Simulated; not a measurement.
# Ru4La2, a composed functional: a self-consistent calculation at fixed positions

Program: an electronic-structure code (development build), plane waves with its own PAW datasets. The cell is a known structure type with other elements put in, at an estimated volume. It was generated, and needn't be a real material.

## Input

Lengths are in Å, energies in eV and positions fractional. Keys for the starting density, mixing and convergence are left out.

```yaml
crystal:
  lattice:
    - [0.0, 3.70205437, 3.70205437]
    - [3.70205437, 0.0, 3.70205437]
    - [3.70205437, 3.70205437, 0.0]
  atoms:
    - { symbol: Ru, position: [0.625, 0.625, 0.625] }
    - { symbol: Ru, position: [0.125, 0.625, 0.625] }
    - { symbol: Ru, position: [0.625, 0.625, 0.125] }
    - { symbol: Ru, position: [0.625, 0.125, 0.625] }
    - { symbol: La, position: [0.0, 0.0, 0.0] }
    - { symbol: La, position: [0.25, 0.25, 0.25] }
kpoints:
  mp_grid: { grid: [4, 4, 4], shift: [0.0, 0.0, 0.0] }
magnetization:
  spin_polarized: false
scf:
  occupations: { method: fermi_dirac }
  lower_state_search: "off"
hamiltonian:
  pseudopotentials: { kind: paw }
  xc: { exchange: r2scan, correlation: pbe }
basis:
  ecutwfc: 500
```

## Result

- Free energy: -36088.3201 eV per cell, -6014.7200 eV per atom (its zero depends on the PAW datasets)
- Energy extrapolated to zero smearing: -36088.2152 eV per cell
- Valence electrons: 86
- k-points at the start of the run: 8
- Spin: not polarised

Electrons near each atom are the smooth valence density's integral over a sphere (radii in Å: Ru 1.40, La 1.40). The spheres may overlap, only waves up to 11 Å⁻¹ are summed, and the values aren't ionic charges.

| Atom | Electrons |
|---|---|
| Ru 1 | 15.51 |
| Ru 2 | 15.51 |
| Ru 3 | 15.51 |
| Ru 4 | 15.51 |
| La 5 | 8.56 |
| La 6 | 8.56 |

Long-wave Fourier components of the smooth valence density, as its integral over the cell times exp(-iG·r), in electrons:

| h k l | d, Å | Re | Im |
|---|---|---|---|
| 0 0 1 | 4.275 | -11.0 | 11.0 |
| 0 1 0 | 4.275 | -11.0 | 11.0 |
| 1 0 0 | 4.275 | -11.0 | 11.0 |
| 1 1 1 | 4.275 | -11.0 | -11.0 |
| 0 1 -1 | 2.618 | 5.93 | 0.00 |
| 1 0 -1 | 2.618 | 5.93 | 0.00 |
| 1 1 2 | 2.618 | 5.93 | 0.00 |
| 1 2 1 | 2.618 | 5.93 | 0.00 |
| 1 -1 0 | 2.618 | 5.93 | 0.00 |
| 2 1 1 | 2.618 | 5.93 | 0.00 |
| 1 1 -1 | 2.232 | 11.8 | -11.8 |
| 1 2 0 | 2.232 | 11.8 | 11.8 |
| 1 2 2 | 2.232 | 11.8 | -11.8 |
| 2 1 0 | 2.232 | 11.8 | 11.8 |

This state isn't known to be the ground state.
